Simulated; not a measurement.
# ScF6Sr2, r2SCAN: a self-consistent calculation at fixed positions

Program: an electronic-structure code (development build), plane waves with its own PAW datasets. The cell is a known structure type with other elements put in, then strained and with its atoms displaced. It was generated, and needn't be a real material.

## Input

Lengths are in Å, energies in eV and positions fractional. Keys for the starting density, mixing and convergence are left out.

```yaml
crystal:
  lattice:
    - [2.802376, 5.006373, 0.048904]
    - [-2.699605, 4.947037, 0.016608]
    - [0.030248, 0.035425, 5.192877]
  atoms:
    - { symbol: Sc, position: [0.988699, 0.994254, 0.965354] }
    - { symbol: F, position: [0.70431, 0.314539, 0.24369] }
    - { symbol: F, position: [0.99199, 0.665654, 0.231836] }
    - { symbol: F, position: [0.323804, 0.015348, 0.253817] }
    - { symbol: F, position: [0.999254, 0.322809, 0.742481] }
    - { symbol: F, position: [0.31572, 0.674286, 0.739184] }
    - { symbol: F, position: [0.678261, 0.009149, 0.739427] }
    - { symbol: Sr, position: [0.336021, 0.32935, 0.511458] }
    - { symbol: Sr, position: [0.672111, 0.656533, 0.52009] }
kpoints:
  mp_grid: { grid: [4, 4, 4], shift: [0.0, 0.5, 0.0] }
magnetization:
  spin_polarized: false
scf:
  occupations: { method: cold, width: 0.2988 }
  lower_state_search: "off"
hamiltonian:
  pseudopotentials: { kind: paw }
  xc: r2scan
basis:
  ecutwfc: 500
```

## Result

- Free energy: -14124.6426 eV per cell, -1569.4047 eV per atom (its zero depends on the PAW datasets)
- Energy extrapolated to zero smearing: -14124.5820 eV per cell
- Valence electrons: 73
- k-points at the start of the run: 32
- Spin: not polarised

Electrons near each atom are the smooth valence density's integral over a sphere (radii in Å: Sc 1.40, F 0.96, Sr 1.40). The spheres may overlap, only waves up to 11 Å⁻¹ are summed, and the values aren't ionic charges.

| Atom | Electrons |
|---|---|
| Sc 1 | 9.58 |
| F 2 | 6.75 |
| F 3 | 6.75 |
| F 4 | 6.75 |
| F 5 | 6.80 |
| F 6 | 6.80 |
| F 7 | 6.80 |
| Sr 8 | 8.32 |
| Sr 9 | 8.29 |

Long-wave Fourier components of the smooth valence density, as its integral over the cell times exp(-iG·r), in electrons:

| h k l | d, Å | Re | Im |
|---|---|---|---|
| 0 0 1 | 5.192 | -6.34 | 3.17 |
| 1 1 0 | 4.976 | 2.04 | 0.48 |
| 1 0 0 | 4.858 | 4.30 | 1.43 |
| 0 1 0 | 4.772 | 2.45 | -1.45 |
| 1 1 1 | 3.616 | 11.1 | 3.97 |
| 1 0 1 | 3.577 | 13.5 | 1.21 |
| 1 1 -1 | 3.569 | 13.4 | -1.23 |
| 0 1 -1 | 3.520 | 12.7 | -0.10 |
| 1 0 -1 | 3.518 | 12.7 | 0.38 |
| 0 1 1 | 3.507 | 11.1 | 1.77 |
| 2 1 0 | 2.867 | 0.22 | 1.36 |
| 1 2 0 | 2.814 | -1.48 | 1.62 |
| 1 -1 0 | 2.750 | -2.33 | 0.10 |
| 0 0 2 | 2.596 | -17.5 | -2.31 |

This state isn't known to be the ground state.
